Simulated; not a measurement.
# Si2Ni2Pr, r2SCAN +U: a self-consistent calculation at fixed positions

Program: an electronic-structure code (development build), plane waves with its own PAW datasets. The cell is a known structure type with other elements put in, at an estimated volume. It was generated, and needn't be a real material.

## Input

Lengths are in Å, energies in eV and positions fractional. Keys for the starting density, mixing and convergence are left out.

```yaml
crystal:
  lattice:
    - [0.0, 4.06333861, 0.0]
    - [4.06333861, 0.0, 0.0]
    - [2.03166881, 2.03166881, -4.83566812]
  atoms:
    - { symbol: Si, position: [0.369, 0.369, 0.262], spin: 0.0 }
    - { symbol: Si, position: [0.631, 0.631, 0.738], spin: 0.0 }
    - { symbol: Ni, position: [0.25, 0.75, 0.5], spin: 2.0 }
    - { symbol: Ni, position: [0.75, 0.25, 0.5], spin: 2.0 }
    - { symbol: Pr, position: [0.0, 0.0, 0.0], spin: 2.0 }
kpoints:
  mp_grid: { grid: [5, 5, 4], shift: [0.0, 0.0, 0.5] }
magnetization:
  spin_polarized: true
scf:
  occupations: { method: fermi_dirac }
hamiltonian:
  pseudopotentials: { kind: paw }
  xc: r2scan
  hubbard:
    projectors: all-electron-ortho-atomic
    sites:
      - { species: Ni, l: d, u_eff: 4.39 }
      - { species: Pr, l: f, u_eff: 2.05 }
basis:
  ecutwfc: 500
```

## Result

- Free energy: -19917.2634 eV per cell, -3983.4527 eV per atom (its zero depends on the PAW datasets)
- Energy extrapolated to zero smearing: -19917.2438 eV per cell
- Valence electrons: 57
- k-points at the start of the run: 30
- Spin: collinear
- Total spin moment of the cell: about 3.7 μB

Electrons near each atom are the smooth valence density's integral over a sphere (radii in Å: Si 1.40, Ni 1.38, Pr 1.40). The spheres may overlap, only waves up to 11 Å⁻¹ are summed, and the values aren't ionic charges. The spin moments are the program's own, from other spheres that don't overlap.

| Atom | Electrons | Spin moment, μB |
|---|---|---|
| Si 1 | 3.62 | 0.01 |
| Si 2 | 3.62 | 0.01 |
| Ni 3 | 17.90 | 0.77 |
| Ni 4 | 17.90 | 0.77 |
| Pr 5 | 10.40 | 2.07 |

Long-wave Fourier components of the smooth valence density, as its integral over the cell times exp(-iG·r), in electrons:

| h k l | d, Å | Re | Im |
|---|---|---|---|
| 0 0 1 | 4.836 | -23.4 | 0.00 |
| 0 1 0 | 3.746 | 4.87 | 0.00 |
| 0 1 1 | 3.746 | 4.87 | 0.00 |
| 1 0 0 | 3.746 | 4.87 | 0.00 |
| 1 0 1 | 3.746 | 4.87 | 0.00 |
| 1 -1 0 | 2.873 | -19.7 | 0.00 |
| 1 1 1 | 2.873 | -19.7 | 0.00 |
| 0 1 -1 | 2.526 | 5.05 | 0.00 |
| 1 0 -1 | 2.526 | 5.05 | 0.00 |
| 0 1 2 | 2.526 | 5.05 | 0.00 |
| 1 0 2 | 2.526 | 5.05 | 0.00 |
| 1 1 0 | 2.470 | 28.4 | 0.00 |
| 1 1 2 | 2.470 | 28.4 | 0.00 |
| 1 -1 1 | 2.470 | 28.4 | 0.00 |

This state isn't known to be the ground state. An open f shell has many self-consistent states, and a run often ends in a higher one.
